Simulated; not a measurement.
# Mo4Pr2, r2SCAN: a self-consistent calculation at fixed positions

Program: an electronic-structure code (development build), plane waves with its own PAW datasets. The cell is a known structure type with other elements put in, at an estimated volume. It was generated, and needn't be a real material.

## Input

Lengths are in Å, energies in eV and positions fractional. Keys for the starting density, mixing and convergence are left out.

```yaml
crystal:
  lattice:
    - [0.0, 4.07732014, 4.07732014]
    - [4.07732014, 0.0, 4.07732014]
    - [4.07732014, 4.07732014, 0.0]
  atoms:
    - { symbol: Mo, position: [0.625, 0.625, 0.625], spin: 2.0 }
    - { symbol: Mo, position: [0.125, 0.625, 0.625], spin: 2.0 }
    - { symbol: Mo, position: [0.625, 0.625, 0.125], spin: 2.0 }
    - { symbol: Mo, position: [0.625, 0.125, 0.625], spin: 2.0 }
    - { symbol: Pr, position: [0.0, 0.0, 0.0], spin: 2.0 }
    - { symbol: Pr, position: [0.25, 0.25, 0.25], spin: 2.0 }
kpoints:
  mp_grid: { grid: [4, 4, 4], shift: [0.0, 0.0, 0.0] }
magnetization:
  spin_polarized: true
scf:
  occupations: { method: fermi_dirac }
hamiltonian:
  pseudopotentials: { kind: paw }
  xc: r2scan
basis:
  ecutwfc: 500
```

## Result

- Free energy: -33765.3039 eV per cell, -5627.5507 eV per atom (its zero depends on the PAW datasets)
- Energy extrapolated to zero smearing: -33765.1931 eV per cell
- Valence electrons: 82
- k-points at the start of the run: 36 (the crystal's symmetry wasn't imposed)
- Spin: collinear
- Total spin moment of the cell: about 4.3 μB

Electrons near each atom are the smooth valence density's integral over a sphere (radii in Å: Mo 1.40, Pr 1.40). The spheres may overlap, only waves up to 11 Å⁻¹ are summed, and the values aren't ionic charges. The spin moments are the program's own, from other spheres that don't overlap.

| Atom | Electrons | Spin moment, μB |
|---|---|---|
| Mo 1 | 12.51 | -0.04 |
| Mo 2 | 12.51 | -0.04 |
| Mo 3 | 12.51 | -0.04 |
| Mo 4 | 12.51 | -0.04 |
| Pr 5 | 10.45 | 2.10 |
| Pr 6 | 10.45 | 2.10 |

Long-wave Fourier components of the smooth valence density, as its integral over the cell times exp(-iG·r), in electrons:

| h k l | d, Å | Re | Im |
|---|---|---|---|
| 0 0 1 | 4.708 | -6.38 | 6.38 |
| 0 1 0 | 4.708 | -6.38 | 6.38 |
| 1 0 0 | 4.708 | -6.38 | 6.38 |
| 1 1 1 | 4.708 | -6.38 | -6.38 |
| 0 1 -1 | 2.883 | 10.5 | 0.00 |
| 1 0 -1 | 2.883 | 10.5 | 0.00 |
| 1 1 2 | 2.883 | 10.5 | 0.00 |
| 1 2 1 | 2.883 | 10.5 | 0.00 |
| 1 -1 0 | 2.883 | 10.5 | 0.00 |
| 2 1 1 | 2.883 | 10.5 | 0.00 |
| 0 1 2 | 2.459 | 12.5 | 12.5 |
| 0 2 1 | 2.459 | 12.5 | 12.5 |
| 1 0 2 | 2.459 | 12.5 | 12.5 |
| 1 1 -1 | 2.459 | 12.5 | -12.5 |

This state isn't known to be the ground state. An open f shell has many self-consistent states, and a run often ends in a higher one.
